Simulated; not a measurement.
# O8TaRb3, a composed functional: a self-consistent calculation at fixed positions

Program: an electronic-structure code (development build), plane waves with its own PAW datasets. The cell is a slab in vacuum. It was generated, and needn't be a real material.

## Input

Lengths are in Å, energies in eV and positions fractional. Keys for the starting density, mixing and convergence are left out.

```yaml
crystal:
  lattice:
    - [6.597761, 0.0, 0.0]
    - [-1.467284, -6.403047, 0.0]
    - [0.0, 0.0, 21.83389097]
  atoms:
    - { symbol: O, position: [0.965549, 0.927917, 0.57308155] }
    - { symbol: O, position: [0.688994, 0.389836, 0.50735981] }
    - { symbol: O, position: [0.946029, 0.93357, 0.444455] }
    - { symbol: O, position: [0.412768, 0.654256, 0.50877142] }
    - { symbol: Ta, position: [0.753751, 0.727772, 0.5080011] }
    - { symbol: Rb, position: [0.25125, 0.226435, 0.50983997] }
    - { symbol: O, position: [0.826997, 0.778794, 0.61069697] }
    - { symbol: O, position: [0.912089, 0.454318, 0.50747548] }
    - { symbol: O, position: [0.794343, 0.792396, 0.40702135] }
    - { symbol: O, position: [0.482561, 0.881599, 0.50850311] }
    - { symbol: Rb, position: [0.226545, 0.732085, 0.38930303] }
    - { symbol: Rb, position: [0.734307, 0.231095, 0.38972715] }
kpoints:
  mp_grid: { grid: [3, 3, 1], shift: [0.0, 0.0, 0.0] }
magnetization:
  spin_polarized: false
scf:
  occupations: { method: fermi_dirac }
  lower_state_search: "off"
hamiltonian:
  pseudopotentials: { kind: paw }
  xc: { exchange: { slater: 0.82, pbe: 0.18 }, correlation: pbe }
efield:
  axis: 3
  dipole_correction: true
basis:
  ecutwfc: 420
```

## Result

- Free energy: -23516.1018 eV per cell, -1959.6752 eV per atom (its zero depends on the PAW datasets)
- Energy extrapolated to zero smearing: -23516.0203 eV per cell
- Valence electrons: 88
- k-points at the start of the run: 5
- Spin: not polarised

Electrons near each atom are the smooth valence density's integral over a sphere (radii in Å: O 0.95, Ta 1.40, Rb 1.40). The spheres may overlap, only waves up to 11 Å⁻¹ are summed, and the values aren't ionic charges.

| Atom | Electrons |
|---|---|
| O 1 | 5.59 |
| O 2 | 5.65 |
| O 3 | 5.66 |
| O 4 | 5.60 |
| Ta 5 | 11.04 |
| Rb 6 | 7.44 |
| O 7 | 5.52 |
| O 8 | 5.60 |
| O 9 | 5.62 |
| O 10 | 5.58 |
| Rb 11 | 7.44 |
| Rb 12 | 7.44 |

Long-wave Fourier components of the smooth valence density, as the integral over the cell of the density times exp(-iG·r), in electrons:

| h k l | d, Å | Re | Im |
|---|---|---|---|
| 0 0 1 | 21.834 | -79.6 | -7.52 |
| 0 0 2 | 10.917 | 58.3 | 10.3 |
| 0 0 3 | 7.278 | -34.0 | -6.80 |
| 1 0 0 | 6.431 | 7.87 | 21.7 |
| 0 1 0 | 6.403 | 3.58 | 22.6 |
| 1 0 1 | 6.169 | -6.26 | -18.5 |
| 1 0 -1 | 6.169 | -5.68 | -20.0 |
| 0 1 1 | 6.144 | -3.32 | -19.9 |
| 0 1 -1 | 6.144 | -1.16 | -19.6 |
| 1 0 2 | 5.541 | 1.05 | 12.0 |
| 1 0 -2 | 5.541 | 0.96 | 13.7 |
| 0 1 2 | 5.523 | 0.01 | 13.1 |
| 0 1 -2 | 5.523 | -2.73 | 12.0 |
| 0 0 4 | 5.458 | 15.9 | -0.80 |

This state isn't known to be the ground state.
